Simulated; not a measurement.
# Ge2Ag2SrPr3InO, a composed functional: a self-consistent calculation at fixed positions

Program: an electronic-structure code (development build), plane waves with its own PAW datasets. The cell is a stack of two films. It was generated, and needn't be a real material.

## Input

Lengths are in Å, energies in eV and positions fractional. Keys for the starting density, mixing and convergence are left out.

```yaml
crystal:
  lattice:
    - [4.862114, -0.011272, -0.011627]
    - [0.011272, -4.854306, 0.000648]
    - [-0.026633, -0.001484, 11.082476]
  atoms:
    - { symbol: Ge, position: [0.759799, 0.99195, 0.360065] }
    - { symbol: Ge, position: [0.835765, 0.95202, 0.175481] }
    - { symbol: Ag, position: [0.225202, 0.015634, 0.061727] }
    - { symbol: Ag, position: [0.727616, 0.427348, 0.057118] }
    - { symbol: Sr, position: [0.328591, 0.478623, 0.292058] }
    - { symbol: Pr, position: [0.695075, 0.455805, 0.601689] }
    - { symbol: Pr, position: [0.647165, 0.95511, 0.861177] }
    - { symbol: Pr, position: [0.187337, 0.51452, 0.853541] }
    - { symbol: In, position: [0.190069, 0.946446, 0.612634] }
    - { symbol: O, position: [0.666124, 0.473037, 0.872599] }
kpoints:
  mp_grid: { grid: [4, 4, 2], shift: [0.0, 0.5, 0.0] }
magnetization:
  spin_polarized: false
scf:
  occupations: { method: fermi_dirac, width: 0.0883 }
  lower_state_search: "off"
hamiltonian:
  pseudopotentials: { kind: paw }
  xc: { exchange: slater, correlation: lda }
basis:
  ecutwfc: 420
```

## Result

- Free energy: -53061.3581 eV per cell, -5306.1358 eV per atom (its zero depends on the PAW datasets)
- Energy extrapolated to zero smearing: -53060.7758 eV per cell
- Valence electrons: 134
- k-points at the start of the run: 16
- Spin: not polarised

Electrons near each atom are the smooth valence density's integral over a sphere (radii in Å: Ge 1.40, Ag 1.40, Sr 1.40, Pr 1.40, In 1.40, O 0.95). The spheres may overlap, only waves up to 11 Å⁻¹ are summed, and the values aren't ionic charges.

| Atom | Electrons |
|---|---|
| Ge 1 | 13.08 |
| Ge 2 | 13.33 |
| Ag 3 | 18.17 |
| Ag 4 | 18.15 |
| Sr 5 | 7.99 |
| Pr 6 | 10.35 |
| Pr 7 | 10.54 |
| Pr 8 | 10.51 |
| In 9 | 11.43 |
| O 10 | 5.65 |

Long-wave Fourier components of the smooth valence density, as its integral over the cell times exp(-iG·r), in electrons:

| h k l | d, Å | Re | Im |
|---|---|---|---|
| 0 0 1 | 11.082 | 29.3 | -6.51 |
| 0 0 2 | 5.541 | 8.35 | -12.2 |
| 1 0 0 | 4.862 | -0.18 | 18.4 |
| 0 1 0 | 4.854 | 13.5 | -2.01 |
| 1 0 -1 | 4.460 | -11.4 | 7.63 |
| 0 1 1 | 4.447 | -6.43 | -22.0 |
| 0 1 -1 | 4.446 | -0.56 | 10.7 |
| 1 0 1 | 4.445 | 10.5 | -3.44 |
| 0 0 3 | 3.694 | 5.98 | -1.34 |
| 1 0 -2 | 3.663 | 5.37 | 9.02 |
| 0 1 2 | 3.652 | -5.96 | -16.3 |
| 0 1 -2 | 3.651 | 0.96 | 0.86 |
| 1 0 2 | 3.646 | -7.55 | -11.7 |
| 1 1 0 | 3.443 | 18.1 | -4.77 |

This state isn't known to be the ground state.
